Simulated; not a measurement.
# Au2YbSi2, PBE +U: a self-consistent calculation at fixed positions

Program: an electronic-structure code (development build), plane waves with its own PAW datasets. The cell is strained, with displaced atoms. It was generated, and needn't be a real material.

## Input

Lengths are in Å, energies in eV and positions fractional. Keys for the starting density, mixing and convergence are left out.

```yaml
crystal:
  lattice:
    - [-0.005968, 4.339665, 0.01864]
    - [4.334116, -0.005968, -0.000766]
    - [2.164972, 2.144999, -5.043852]
  atoms:
    - { symbol: Au, position: [0.772013, 0.249172, 0.490463] }
    - { symbol: Au, position: [0.193332, 0.754871, 0.503454] }
    - { symbol: Yb, position: [0.949511, 0.020715, 0.004361] }
    - { symbol: Si, position: [0.398838, 0.393857, 0.232969] }
    - { symbol: Si, position: [0.596476, 0.632343, 0.767828] }
kpoints:
  mp_grid: { grid: [5, 5, 4], shift: [0.5, 0.5, 0.0] }
magnetization:
  spin_polarized: true
scf:
  occupations: { method: gaussian, width: 0.0112 }
hamiltonian:
  pseudopotentials: { kind: paw }
  xc: pbe
  hubbard:
    projectors: all-electron-ortho-atomic
    sites: [{ species: Yb, l: f, u_eff: 6.59 }]
basis:
  ecutwfc: 420
```

## Result

- Free energy: -41367.1708 eV per cell, -8273.4342 eV per atom (its zero depends on the PAW datasets)
- Energy extrapolated to zero smearing: -41367.1707 eV per cell
- Valence electrons: 70
- k-points at the start of the run: 51
- Spin: collinear, with every site's spin moment under 0.01 μB

Electrons near each atom are the smooth valence density's integral over a sphere (radii in Å: Au 1.40, Yb 1.40, Si 1.40). The spheres may overlap, only waves up to 11 Å⁻¹ are summed, and the values aren't ionic charges.

| Atom | Electrons |
|---|---|
| Au 1 | 18.04 |
| Au 2 | 18.04 |
| Yb 3 | 22.10 |
| Si 4 | 3.55 |
| Si 5 | 3.55 |

Eigenvalues of the Hubbard occupation matrices (spin up; spin down):

- Yb 3 4f: 0.99 0.99 0.99 0.99 1.00 1.00 1.00; 0.99 0.99 0.99 0.99 1.00 1.00 1.00

Long-wave Fourier components of the smooth valence density, as its integral over the cell times exp(-iG·r), in electrons:

| h k l | d, Å | Re | Im |
|---|---|---|---|
| 0 0 1 | 5.053 | -10.5 | -1.17 |
| 1 0 0 | 4.000 | 21.8 | 6.66 |
| 0 1 1 | 3.984 | 14.1 | -2.75 |
| 0 1 0 | 3.983 | 16.5 | -2.24 |
| 1 0 1 | 3.975 | 9.78 | 4.66 |
| 1 -1 0 | 3.071 | -5.55 | 4.67 |
| 1 1 1 | 3.062 | -4.53 | -0.22 |
| 1 0 -1 | 2.672 | 9.17 | 4.67 |
| 0 1 2 | 2.660 | 17.8 | -2.83 |
| 0 1 -1 | 2.659 | 16.5 | -1.64 |
| 1 0 2 | 2.650 | 18.9 | 4.47 |
| 1 -1 -1 | 2.632 | 33.3 | 8.98 |
| 1 1 0 | 2.626 | 35.0 | 4.74 |
| 1 -1 1 | 2.617 | 33.5 | 8.96 |

This state isn't known to be the ground state.
